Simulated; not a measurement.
# Bi4Ir4Ga4, r2SCAN: a self-consistent calculation at fixed positions

Program: an electronic-structure code (development build), plane waves with its own PAW datasets. The cell is a known structure type with other elements put in, at an estimated volume. It was generated, and needn't be a real material.

## Input

Lengths are in Å, energies in eV and positions fractional. Keys for the starting density, mixing and convergence are left out.

```yaml
crystal:
  lattice:
    - [7.068682, 0.0, 0.0]
    - [0.0, 4.515048, 0.0]
    - [0.0, 0.0, 7.822046]
  atoms:
    - { symbol: Bi, position: [0.975, 0.25, 0.697] }
    - { symbol: Bi, position: [0.525, 0.75, 0.197] }
    - { symbol: Bi, position: [0.475, 0.25, 0.803] }
    - { symbol: Bi, position: [0.025, 0.75, 0.303] }
    - { symbol: Ir, position: [0.215, 0.25, 0.107] }
    - { symbol: Ir, position: [0.285, 0.75, 0.607] }
    - { symbol: Ir, position: [0.715, 0.25, 0.393] }
    - { symbol: Ir, position: [0.785, 0.75, 0.893] }
    - { symbol: Ga, position: [0.327, 0.25, 0.415] }
    - { symbol: Ga, position: [0.173, 0.75, 0.915] }
    - { symbol: Ga, position: [0.827, 0.25, 0.085] }
    - { symbol: Ga, position: [0.673, 0.75, 0.585] }
kpoints:
  mp_grid: { grid: [3, 4, 3], shift: [0.0, 0.0, 0.0] }
magnetization:
  spin_polarized: false
scf:
  occupations: { method: fermi_dirac, width: 0.0515 }
  lower_state_search: "off"
hamiltonian:
  pseudopotentials: { kind: paw }
  xc: r2scan
basis:
  ecutwfc: 500
```

## Result

- Free energy: -112599.1039 eV per cell, -9383.2587 eV per atom (its zero depends on the PAW datasets)
- Energy extrapolated to zero smearing: -112599.0645 eV per cell
- Valence electrons: 180
- k-points at the start of the run: 12
- Spin: not polarised

Electrons near each atom are the smooth valence density's integral over a sphere (radii in Å: Bi 1.40, Ir 1.40, Ga 1.40). The spheres may overlap, only waves up to 11 Å⁻¹ are summed, and the values aren't ionic charges.

| Atom | Electrons |
|---|---|
| Bi 1 | 12.78 |
| Bi 2 | 12.78 |
| Bi 3 | 12.78 |
| Bi 4 | 12.78 |
| Ir 5 | 15.94 |
| Ir 6 | 15.94 |
| Ir 7 | 15.94 |
| Ir 8 | 15.94 |
| Ga 9 | 12.03 |
| Ga 10 | 12.03 |
| Ga 11 | 12.03 |
| Ga 12 | 12.03 |

Long-wave Fourier components of the smooth valence density, as its integral over the cell times exp(-iG·r), in electrons:

| h k l | d, Å | Re | Im |
|---|---|---|---|
| 1 0 1 | 5.245 | 12.6 | 0.00 |
| 1 0 -1 | 5.245 | 12.6 | 0.00 |
| 0 0 2 | 3.911 | -0.46 | 0.00 |
| 0 1 1 | 3.910 | -14.1 | 0.00 |
| 0 1 -1 | 3.910 | 14.1 | 0.00 |
| 2 0 0 | 3.534 | -29.0 | 0.00 |
| 1 0 2 | 3.422 | -9.28 | 0.00 |
| 1 0 -2 | 3.422 | 9.28 | 0.00 |
| 1 1 1 | 3.422 | -6.63 | 0.00 |
| 1 1 -1 | 3.422 | -6.63 | 0.00 |
| 1 -1 1 | 3.422 | 6.63 | 0.00 |
| 1 -1 -1 | 3.422 | 6.63 | 0.00 |
| 2 0 1 | 3.221 | -5.46 | 0.00 |
| 2 0 -1 | 3.221 | 5.46 | 0.00 |

This state isn't known to be the ground state.
